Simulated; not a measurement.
# La4Sb2, PBE: a self-consistent calculation at fixed positions

Program: an electronic-structure code (development build), plane waves with its own PAW datasets. The cell is a known structure type with other elements put in, at an estimated volume. It was generated, and needn't be a real material.

## Input

Lengths are in Å, energies in eV and positions fractional. Keys for the starting density, mixing and convergence are left out.

```yaml
crystal:
  lattice:
    - [0.0, 5.00011, 0.0]
    - [5.00011, 0.0, 0.0]
    - [2.500055, 2.500055, -8.699212]
  atoms:
    - { symbol: La, position: [0.5, 0.0, 0.0] }
    - { symbol: La, position: [0.0, 0.5, 0.0] }
    - { symbol: La, position: [0.32825, 0.32825, 0.3435] }
    - { symbol: La, position: [0.67175, 0.67175, 0.6565] }
    - { symbol: Sb, position: [0.13666, 0.13666, 0.72668] }
    - { symbol: Sb, position: [0.86334, 0.86334, 0.27332] }
kpoints:
  mp_grid: { grid: [4, 4, 2], shift: [0.5, 0.5, 0.5] }
magnetization:
  spin_polarized: false
scf:
  occupations: { method: fermi_dirac }
  lower_state_search: "off"
hamiltonian:
  pseudopotentials: { kind: paw }
  xc: pbe
basis:
  ecutwfc: 420
```

## Result

- Free energy: -37974.5019 eV per cell, -6329.0837 eV per atom (its zero depends on the PAW datasets)
- Energy extrapolated to zero smearing: -37974.3654 eV per cell
- Valence electrons: 74
- k-points at the start of the run: 10
- Spin: not polarised

Electrons near each atom are the smooth valence density's integral over a sphere (radii in Å: La 1.40, Sb 1.40). The spheres may overlap, only waves up to 11 Å⁻¹ are summed, and the values aren't ionic charges.

| Atom | Electrons |
|---|---|
| La 1 | 8.27 |
| La 2 | 8.27 |
| La 3 | 8.13 |
| La 4 | 8.13 |
| Sb 5 | 13.15 |
| Sb 6 | 13.15 |

Long-wave Fourier components of the smooth valence density, as its integral over the cell times exp(-iG·r), in electrons:

| h k l | d, Å | Re | Im |
|---|---|---|---|
| 0 0 1 | 8.699 | 4.54 | 0.00 |
| 0 1 0 | 4.806 | 8.93 | 0.00 |
| 0 1 1 | 4.806 | 8.93 | 0.00 |
| 1 0 0 | 4.806 | 8.93 | 0.00 |
| 1 0 1 | 4.806 | 8.93 | 0.00 |
| 0 0 2 | 4.350 | -13.8 | 0.00 |
| 0 1 2 | 3.787 | -6.98 | 0.00 |
| 0 1 -1 | 3.787 | -6.98 | 0.00 |
| 1 0 2 | 3.787 | -6.98 | 0.00 |
| 1 0 -1 | 3.787 | -6.98 | 0.00 |
| 1 1 1 | 3.536 | 20.2 | 0.00 |
| 1 -1 0 | 3.536 | 20.2 | 0.00 |
| 1 1 0 | 3.275 | -16.9 | 0.00 |
| 1 1 2 | 3.275 | -16.9 | 0.00 |

This state isn't known to be the ground state.
